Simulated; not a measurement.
# Ir2Y2, r2SCANh: a self-consistent calculation at fixed positions

Program: an electronic-structure code (development build), plane waves with its own PAW datasets. The cell is strained, with displaced atoms. It was generated, and needn't be a real material.

## Input

Lengths are in Å, energies in eV and positions fractional. Keys for the starting density, mixing and convergence are left out.

```yaml
crystal:
  lattice:
    - [6.877981, 0.021552, -0.071806]
    - [0.010776, 3.328435, 0.032936]
    - [-0.035903, 0.032936, 3.377249]
  atoms:
    - { symbol: Ir, position: [0.965076, 0.018236, 0.00587], spin: 1.0 }
    - { symbol: Ir, position: [0.493187, 0.058005, 0.006625], spin: 1.0 }
    - { symbol: "Y", position: [0.256583, 0.508369, 0.469045] }
    - { symbol: "Y", position: [0.745237, 0.52739, 0.500769] }
kpoints:
  mp_grid: { grid: [3, 5, 5], shift: [0, 0, 0] }
magnetization:
  spin_polarized: true
scf:
  occupations: { method: cold, width: 0.2974 }
hamiltonian:
  pseudopotentials: { kind: paw }
  xc: r2scanh
basis:
  ecutwfc: 500
```

## Result

- Free energy: -31616.8486 eV per cell, -7904.2122 eV per atom (its zero depends on the PAW datasets)
- Energy extrapolated to zero smearing: -31616.8569 eV per cell
- Valence electrons: 56
- k-points at the start of the run: 38
- Spin: collinear
- Total spin moment of the cell: about 0.3 μB

Electrons near each atom are the smooth valence density's integral over a sphere (radii in Å: Ir 1.40, Y 1.40). The spheres may overlap, only waves up to 11 Å⁻¹ are summed, and the values aren't ionic charges. The spin moments are the program's own, from other spheres that don't overlap.

| Atom | Electrons | Spin moment, μB |
|---|---|---|
| Ir 1 | 16.03 | 0.23 |
| Ir 2 | 16.09 | 0.18 |
| Y 3 | 9.02 | -0.02 |
| Y 4 | 9.15 | -0.03 |

Long-wave Fourier components of the smooth valence density, as the integral over the cell of the density times exp(-iG·r), in electrons:

| h k l | d, Å | Re | Im |
|---|---|---|---|
| 1 0 0 | 6.877 | -1.00 | 2.71 |
| 2 0 0 | 3.438 | 9.44 | 6.02 |
| 0 0 1 | 3.376 | 10.5 | -2.03 |
| 0 1 0 | 3.328 | 9.54 | -3.90 |
| 1 0 -1 | 3.056 | 1.13 | 1.53 |
| 1 0 1 | 3.006 | -0.84 | 1.72 |
| 1 1 0 | 3.003 | 0.20 | 4.24 |
| 1 -1 0 | 2.988 | 1.27 | -0.65 |
| 2 0 -1 | 2.435 | 22.5 | 3.78 |
| 2 1 0 | 2.399 | 22.3 | -0.60 |
| 0 1 1 | 2.394 | 22.1 | -4.30 |
| 2 0 1 | 2.384 | 22.2 | 3.96 |
| 2 -1 0 | 2.383 | 20.8 | 8.08 |
| 0 1 -1 | 2.347 | 21.7 | -4.46 |

This state isn't known to be the ground state.
